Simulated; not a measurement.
# Lu4In4Rh4, PBE: a self-consistent calculation at fixed positions

Program: an electronic-structure code (development build), plane waves with its own PAW datasets. The cell is strained, with displaced atoms. It was generated, and needn't be a real material.

## Input

Lengths are in Å, energies in eV and positions fractional. Keys for the starting density, mixing and convergence are left out.

```yaml
crystal:
  lattice:
    - [7.035259, 0.028768, -0.178928]
    - [0.017217, 4.192783, 0.083871]
    - [-0.219856, 0.172201, 8.473541]
  atoms:
    - { symbol: Lu, position: [0.06976, 0.208823, 0.863822] }
    - { symbol: Lu, position: [0.425839, 0.786312, 0.320126] }
    - { symbol: Lu, position: [0.548042, 0.249795, 0.689463] }
    - { symbol: Lu, position: [0.949399, 0.732497, 0.19945] }
    - { symbol: In, position: [0.120587, 0.130579, 0.425794] }
    - { symbol: In, position: [0.391165, 0.772942, 0.956089] }
    - { symbol: In, position: [0.600529, 0.199351, 0.057572] }
    - { symbol: In, position: [0.896601, 0.739439, 0.581709] }
    - { symbol: Rh, position: [0.753108, 0.237827, 0.352441] }
    - { symbol: Rh, position: [0.743664, 0.725858, 0.889494] }
    - { symbol: Rh, position: [0.244545, 0.288329, 0.173789] }
    - { symbol: Rh, position: [0.265093, 0.691376, 0.619643] }
kpoints:
  mp_grid: { grid: [3, 4, 2], shift: [0.5, 0.0, 0.0] }
magnetization:
  spin_polarized: false
scf:
  occupations: { method: fermi_dirac, width: 0.0101 }
  lower_state_search: "off"
hamiltonian:
  pseudopotentials: { kind: paw }
  xc: pbe
basis:
  ecutwfc: 420
```

## Result

- Free energy: -106937.3591 eV per cell, -8911.4466 eV per atom (its zero depends on the PAW datasets)
- Energy extrapolated to zero smearing: -106937.3576 eV per cell
- Valence electrons: 220
- k-points at the start of the run: 14
- Spin: not polarised

Electrons near each atom are the smooth valence density's integral over a sphere (radii in Å: Lu 1.40, In 1.40, Rh 1.40). The spheres may overlap, only waves up to 11 Å⁻¹ are summed, and the values aren't ionic charges.

| Atom | Electrons |
|---|---|
| Lu 1 | 22.77 |
| Lu 2 | 23.02 |
| Lu 3 | 22.83 |
| Lu 4 | 22.96 |
| In 5 | 11.96 |
| In 6 | 11.83 |
| In 7 | 11.82 |
| In 8 | 11.62 |
| Rh 9 | 16.29 |
| Rh 10 | 16.33 |
| Rh 11 | 16.54 |
| Rh 12 | 16.34 |

Long-wave Fourier components of the smooth valence density, as its integral over the cell times exp(-iG·r), in electrons:

| h k l | d, Å | Re | Im |
|---|---|---|---|
| 0 0 1 | 8.460 | 3.97 | -10.4 |
| 1 0 0 | 7.028 | -1.78 | -7.42 |
| 1 0 -1 | 5.548 | 9.99 | 11.7 |
| 1 0 1 | 5.274 | 1.02 | -2.43 |
| 0 0 2 | 4.230 | -28.6 | 9.57 |
| 0 1 0 | 4.190 | 8.81 | 2.45 |
| 0 1 1 | 3.817 | 16.7 | -9.95 |
| 1 0 -2 | 3.710 | 11.7 | -5.48 |
| 0 1 -1 | 3.696 | -17.7 | -1.22 |
| 1 1 0 | 3.615 | 0.21 | 1.17 |
| 1 -1 0 | 3.584 | -0.96 | -4.79 |
| 1 0 2 | 3.544 | -5.76 | 7.47 |
| 2 0 0 | 3.514 | 12.2 | 2.09 |
| 1 -1 -1 | 3.375 | 18.3 | -3.16 |

This state isn't known to be the ground state.
